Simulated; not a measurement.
# P4C2Si2, a composed functional: a self-consistent calculation at fixed positions

Program: an electronic-structure code (development build), plane waves with its own PAW datasets. The cell is a known structure type with other elements put in, at an estimated volume, with no exact symmetry. It was generated, and needn't be a real material.

## Input

Lengths are in Å, energies in eV and positions fractional. Keys for the starting density, mixing and convergence are left out.

```yaml
crystal:
  lattice:
    - [0.0673918, 5.5539648, -0.0497348]
    - [5.53771606, 0.0673918, -0.00807962]
    - [2.80968177, 2.85455826, -4.9491104]
  atoms:
    - { symbol: P, position: [0.436894, 0.42036, 0.659666] }
    - { symbol: P, position: [0.642026, 0.083402, 0.243165] }
    - { symbol: P, position: [0.870264, 0.907794, 0.737044] }
    - { symbol: P, position: [0.178981, 0.598555, 0.25689] }
    - { symbol: C, position: [0.535416, 0.526689, 0.963646] }
    - { symbol: C, position: [0.264937, 0.749948, 0.488563] }
    - { symbol: Si, position: [0.989388, 0.991836, 0.99098] }
    - { symbol: Si, position: [0.788177, 0.234762, 0.509304] }
kpoints:
  mp_grid: { grid: [4, 4, 4], shift: [0.0, 0.0, 0.5] }
magnetization:
  spin_polarized: false
scf:
  occupations: { method: fermi_dirac }
  lower_state_search: "off"
hamiltonian:
  pseudopotentials: { kind: paw }
  xc: { exchange: { b88: 0.85, rpw86: 0.15 }, correlation: pbe }
basis:
  ecutwfc: 420
```

## Result

- Free energy: -4815.4749 eV per cell, -601.9344 eV per atom (its zero depends on the PAW datasets)
- Energy extrapolated to zero smearing: -4815.4288 eV per cell
- Valence electrons: 36
- k-points at the start of the run: 32
- Spin: not polarised

Electrons near each atom are the smooth valence density's integral over a sphere (radii in Å: P 1.39, C 1.06, Si 1.40). The spheres may overlap, only waves up to 11 Å⁻¹ are summed, and the values aren't ionic charges.

| Atom | Electrons |
|---|---|
| P 1 | 4.42 |
| P 2 | 4.50 |
| P 3 | 4.86 |
| P 4 | 4.38 |
| C 5 | 3.21 |
| C 6 | 3.33 |
| Si 7 | 3.49 |
| Si 8 | 3.89 |

Long-wave Fourier components of the smooth valence density, as its integral over the cell times exp(-iG·r), in electrons:

| h k l | d, Å | Re | Im |
|---|---|---|---|
| 0 0 1 | 4.920 | -2.16 | 0.31 |
| 1 0 1 | 4.873 | -1.94 | 2.26 |
| 0 1 1 | 4.830 | 0.68 | -0.08 |
| 0 1 0 | 4.820 | -0.44 | 1.89 |
| 1 0 0 | 4.799 | -1.90 | 0.81 |
| 1 1 1 | 3.969 | -0.17 | 0.86 |
| 1 -1 0 | 3.874 | 0.55 | 3.31 |
| 1 1 2 | 3.111 | 7.65 | -6.99 |
| 1 1 0 | 3.067 | 8.17 | 5.79 |
| 1 -1 1 | 3.059 | 6.67 | 6.54 |
| 1 -1 -1 | 3.028 | 4.17 | -7.62 |
| 1 0 2 | 2.846 | -1.02 | -1.09 |
| 0 1 2 | 2.825 | -2.90 | 0.78 |
| 0 1 -1 | 2.819 | -0.60 | -0.29 |

This state isn't known to be the ground state.
